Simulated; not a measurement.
# MnO4, HSE06: a self-consistent calculation at fixed positions

Program: an electronic-structure code (development build), plane waves with its own PAW datasets. The system is an isolated atom, molecule or cluster in a periodic box.

## Input

Lengths are in Å, energies in eV and positions fractional. Keys for the starting density, mixing and convergence are left out.

```yaml
crystal:
  lattice:
    - [12.471778, 0.0, 0.0]
    - [0.0, 12.471778, 0.0]
    - [0.0, 0.0, 12.471778]
  atoms:
    - { symbol: Mn, position: [0.5, 0.5, 0.5], spin: 4.5 }
    - { symbol: O, position: [0.58639431, 0.58639431, 0.58639431] }
    - { symbol: O, position: [0.58639431, 0.41360569, 0.41360569] }
    - { symbol: O, position: [0.41360569, 0.58639431, 0.41360569] }
    - { symbol: O, position: [0.41360569, 0.41360569, 0.58639431] }
kpoints:
  mp_grid: { grid: [1, 1, 1], shift: [0, 0, 0] }
magnetization:
  spin_polarized: true
scf:
  occupations: { method: fermi_dirac, width: 0.0118 }
hamiltonian:
  pseudopotentials: { kind: paw }
  xc: hse06
basis:
  ecutwfc: 420
```

## Result

- Free energy: -6154.1328 eV per cell, -1230.8266 eV per atom (its zero depends on the PAW datasets)
- Energy extrapolated to zero smearing: -6154.1328 eV per cell
- Valence electrons: 39
- k-points at the start of the run: 1
- Spin: collinear
- Total spin moment of the cell: about -1.0 μB

Electrons near each atom are the smooth valence density's integral over a sphere (radii in Å: Mn 1.40, O 0.95). The spheres may overlap, only waves up to 11 Å⁻¹ are summed, and the values aren't ionic charges. The spin moments are the program's own, from other spheres that don't overlap.

| Atom | Electrons | Spin moment, μB |
|---|---|---|
| Mn 1 | 15.15 | 2.79 |
| O 2 | 5.30 | -0.96 |
| O 3 | 5.32 | -0.83 |
| O 4 | 5.30 | -0.96 |
| O 5 | 5.32 | -0.83 |

Long-wave Fourier components of the smooth valence density, as its integral over the cell times exp(-iG·r), in electrons:

| h k l | d, Å | Re | Im |
|---|---|---|---|
| 0 0 1 | 12.472 | -34.6 | 0.00 |
| 0 1 0 | 12.472 | -34.6 | -0.06 |
| 1 0 0 | 12.472 | -34.7 | 0.00 |
| 0 1 1 | 8.819 | 30.9 | 0.03 |
| 0 1 -1 | 8.819 | 30.9 | 0.03 |
| 1 0 1 | 8.819 | 30.9 | 0.00 |
| 1 0 -1 | 8.819 | 31.0 | 0.00 |
| 1 1 0 | 8.819 | 31.0 | 0.02 |
| 1 -1 0 | 8.819 | 31.0 | -0.02 |
| 1 1 1 | 7.201 | -27.8 | -3.20 |
| 1 1 -1 | 7.201 | -27.9 | 3.20 |
| 1 -1 1 | 7.201 | -27.8 | 3.20 |
| 1 -1 -1 | 7.201 | -27.9 | -3.20 |
| 0 0 2 | 6.236 | 23.6 | 0.00 |

This state isn't known to be the ground state.
